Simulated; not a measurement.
# O6Sr2GdN, PBE: a self-consistent calculation at fixed positions

Program: an electronic-structure code (development build), plane waves with its own PAW datasets. The cell is a known structure type with other elements put in, then strained and with its atoms displaced. It was generated, and needn't be a real material.

## Input

Lengths are in Å, energies in eV and positions fractional. Keys for the starting density, mixing and convergence are left out.

```yaml
crystal:
  lattice:
    - [0.079676, 4.178441, 4.181951]
    - [4.22296, 0.023098, 4.238529]
    - [4.22018, 4.232239, 0.025878]
  atoms:
    - { symbol: O, position: [0.765766, 0.231543, 0.259685] }
    - { symbol: O, position: [0.22137, 0.796349, 0.253138] }
    - { symbol: O, position: [0.244788, 0.729665, 0.757978] }
    - { symbol: O, position: [0.76196, 0.260658, 0.72276] }
    - { symbol: O, position: [0.238577, 0.277142, 0.758266] }
    - { symbol: O, position: [0.795755, 0.765986, 0.217165] }
    - { symbol: Sr, position: [0.224182, 0.269619, 0.240035] }
    - { symbol: Sr, position: [0.778545, 0.772558, 0.679719] }
    - { symbol: Gd, position: [0.519663, 0.53573, 0.444584] }
    - { symbol: "N", position: [0.974722, 0.041954, 0.998107] }
kpoints:
  mp_grid: { grid: [4, 4, 4], shift: [0.5, 0.5, 0.5] }
magnetization:
  spin_polarized: false
scf:
  occupations: { method: cold, width: 0.0263 }
  lower_state_search: "off"
hamiltonian:
  pseudopotentials: { kind: paw }
  xc: pbe
basis:
  ecutwfc: 420
```

## Result

- Free energy: -20199.9013 eV per cell, -2019.9901 eV per atom (its zero depends on the PAW datasets)
- Energy extrapolated to zero smearing: -20199.9009 eV per cell
- Valence electrons: 79
- k-points at the start of the run: 32
- Spin: not polarised

Electrons near each atom are the smooth valence density's integral over a sphere (radii in Å: O 0.95, Sr 1.40, Gd 1.40, N 1.02). The spheres may overlap, only waves up to 11 Å⁻¹ are summed, and the values aren't ionic charges.

| Atom | Electrons |
|---|---|
| O 1 | 5.54 |
| O 2 | 5.53 |
| O 3 | 5.47 |
| O 4 | 5.47 |
| O 5 | 5.45 |
| O 6 | 5.51 |
| Sr 7 | 7.95 |
| Sr 8 | 7.97 |
| Gd 9 | 16.43 |
| N 10 | 4.05 |

Long-wave Fourier components of the smooth valence density, as its integral over the cell times exp(-iG·r), in electrons:

| h k l | d, Å | Re | Im |
|---|---|---|---|
| 1 1 1 | 4.889 | -11.5 | -0.35 |
| 0 1 0 | 4.853 | -8.95 | 1.91 |
| 0 0 1 | 4.848 | -11.5 | -5.24 |
| 1 0 0 | 4.766 | -3.49 | 2.07 |
| 1 1 0 | 4.197 | 14.5 | -1.04 |
| 1 0 1 | 4.193 | 14.8 | -2.11 |
| 0 1 1 | 4.181 | 14.5 | -3.17 |
| 1 2 1 | 2.991 | 13.4 | -4.31 |
| 1 1 2 | 2.988 | 12.4 | 5.82 |
| 0 1 -1 | 2.978 | 11.4 | -4.23 |
| 2 1 1 | 2.955 | 13.7 | 2.18 |
| 1 -1 0 | 2.934 | 13.3 | 2.96 |
| 1 0 -1 | 2.933 | 11.7 | -5.36 |
| 1 2 2 | 2.547 | -10.4 | -1.58 |

This state isn't known to be the ground state.
